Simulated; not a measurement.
# YbOs2Si2, PBE: a self-consistent calculation at fixed positions

Program: an electronic-structure code (development build), plane waves with its own PAW datasets. The cell matches entry 1538237 of the Crystallography Open Database, at 1.017 times its volume per atom.

## Input

Lengths are in Å, energies in eV and positions fractional. Keys for the starting density, mixing and convergence are left out.

```yaml
crystal:
  lattice:
    - [-2.06911119, 2.06911119, 4.83483102]
    - [2.06911119, -2.06911119, 4.83483102]
    - [2.06911119, 2.06911119, -4.83483102]
  symmetry: { detect: false, time_reversal: true }
  atoms:
    - { symbol: Yb, position: [0.0, 0.0, 0.0], spin: 1.0 }
    - { symbol: Os, position: [0.75, 0.25, 0.5], spin: 2.0 }
    - { symbol: Os, position: [0.25, 0.75, 0.5], spin: 2.0 }
    - { symbol: Si, position: [0.375, 0.375, 0.0] }
    - { symbol: Si, position: [0.625, 0.625, 0.0] }
kpoints:
  mp_grid: { grid: [5, 5, 6], shift: [0.0, 0.0, 0.5] }
magnetization:
  spin_polarized: true
scf:
  occupations: { method: fermi_dirac }
  lower_state_search: "off"
hamiltonian:
  pseudopotentials: { kind: paw }
  xc: pbe
basis:
  ecutwfc: 420
```

## Result

- Free energy: -37838.7251 eV per cell, -7567.7450 eV per atom (its zero depends on the PAW datasets)
- Energy extrapolated to zero smearing: -37838.6268 eV per cell
- Valence electrons: 64
- k-points at the start of the run: 75
- Spin: collinear, with every site's spin moment under 0.01 μB

Electrons near each atom are the smooth valence density's integral over a sphere (radii in Å: Yb 1.40, Os 1.40, Si 1.40). The spheres may overlap, only waves up to 11 Å⁻¹ are summed, and the values aren't ionic charges.

| Atom | Electrons |
|---|---|
| Yb 1 | 22.05 |
| Os 2 | 15.14 |
| Os 3 | 15.14 |
| Si 4 | 4.14 |
| Si 5 | 4.14 |

Long-wave Fourier components of the smooth valence density, as its integral over the cell times exp(-iG·r), in electrons:

| h k l | d, Å | Re | Im |
|---|---|---|---|
| 1 1 -1 | 4.835 | -5.31 | 0.00 |
| 0 1 0 | 3.804 | 16.0 | 0.00 |
| 0 1 -1 | 3.804 | 16.0 | 0.00 |
| 1 0 0 | 3.804 | 16.0 | 0.00 |
| 1 0 -1 | 3.804 | 16.0 | 0.00 |
| 0 0 1 | 2.926 | 0.47 | 0.00 |
| 1 -1 0 | 2.926 | 0.47 | 0.00 |
| 1 2 -2 | 2.543 | 15.6 | 0.00 |
| 1 2 -1 | 2.543 | 15.6 | 0.00 |
| 2 1 -2 | 2.543 | 15.6 | 0.00 |
| 2 1 -1 | 2.543 | 15.6 | 0.00 |
| 0 2 -1 | 2.503 | 29.1 | 0.00 |
| 1 1 0 | 2.503 | 29.1 | 0.00 |
| 1 1 -2 | 2.503 | 29.1 | 0.00 |

This state isn't known to be the ground state.
